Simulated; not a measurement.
# Rb2Rh2S4, r2SCAN: a self-consistent calculation at fixed positions

Program: an electronic-structure code (development build), plane waves with its own PAW datasets. The cell is a known structure type with other elements put in, at an estimated volume. It was generated, and needn't be a real material.

## Input

Lengths are in Å, energies in eV and positions fractional. Keys for the starting density, mixing and convergence are left out.

```yaml
crystal:
  lattice:
    - [3.36915326, 3.39598632, 0.0]
    - [3.36915326, -3.39598632, 0.0]
    - [0.0, 0.0, -9.35284966]
  atoms:
    - { symbol: Rb, position: [0.25, 0.75, 0.8019] }
    - { symbol: Rb, position: [0.75, 0.25, 0.1981] }
    - { symbol: Rh, position: [0.25, 0.75, 0.4068] }
    - { symbol: Rh, position: [0.75, 0.25, 0.5932] }
    - { symbol: S, position: [0.25, 0.75, 0.1504] }
    - { symbol: S, position: [0.75, 0.25, 0.8496] }
    - { symbol: S, position: [0.75, 0.75, 0.5] }
    - { symbol: S, position: [0.25, 0.25, 0.5] }
kpoints:
  mp_grid: { grid: [4, 4, 2], shift: [0.5, 0.5, 0.5] }
magnetization:
  spin_polarized: false
scf:
  occupations: { method: fermi_dirac }
  lower_state_search: "off"
hamiltonian:
  pseudopotentials: { kind: paw }
  xc: r2scan
basis:
  ecutwfc: 500
```

## Result

- Free energy: -23013.8973 eV per cell, -2876.7372 eV per atom (its zero depends on the PAW datasets)
- Energy extrapolated to zero smearing: -23013.7356 eV per cell
- Valence electrons: 76
- k-points at the start of the run: 6
- Spin: not polarised

Electrons near each atom are the smooth valence density's integral over a sphere (radii in Å: Rb 1.40, Rh 1.40, S 1.32). The spheres may overlap, only waves up to 11 Å⁻¹ are summed, and the values aren't ionic charges.

| Atom | Electrons |
|---|---|
| Rb 1 | 7.47 |
| Rb 2 | 7.47 |
| Rh 3 | 16.03 |
| Rh 4 | 16.03 |
| S 5 | 5.16 |
| S 6 | 5.16 |
| S 7 | 5.24 |
| S 8 | 5.24 |

Long-wave Fourier components of the smooth valence density, as its integral over the cell times exp(-iG·r), in electrons:

| h k l | d, Å | Re | Im |
|---|---|---|---|
| 0 0 1 | 9.353 | -26.0 | 0.00 |
| 0 0 2 | 4.676 | 6.45 | 0.00 |
| 0 1 1 | 4.259 | 10.2 | 0.00 |
| 0 1 -1 | 4.259 | -10.2 | 0.00 |
| 1 0 1 | 4.259 | -10.2 | 0.00 |
| 1 0 -1 | 4.259 | 10.2 | 0.00 |
| 1 -1 0 | 3.396 | -32.9 | 0.00 |
| 1 1 0 | 3.369 | 32.7 | 0.00 |
| 0 1 2 | 3.344 | -21.2 | 0.00 |
| 0 1 -2 | 3.344 | 21.2 | 0.00 |
| 1 0 2 | 3.344 | 21.2 | 0.00 |
| 1 0 -2 | 3.344 | -21.2 | 0.00 |
| 1 -1 1 | 3.192 | 6.74 | 0.00 |
| 1 -1 -1 | 3.192 | 6.74 | 0.00 |

This state isn't known to be the ground state.
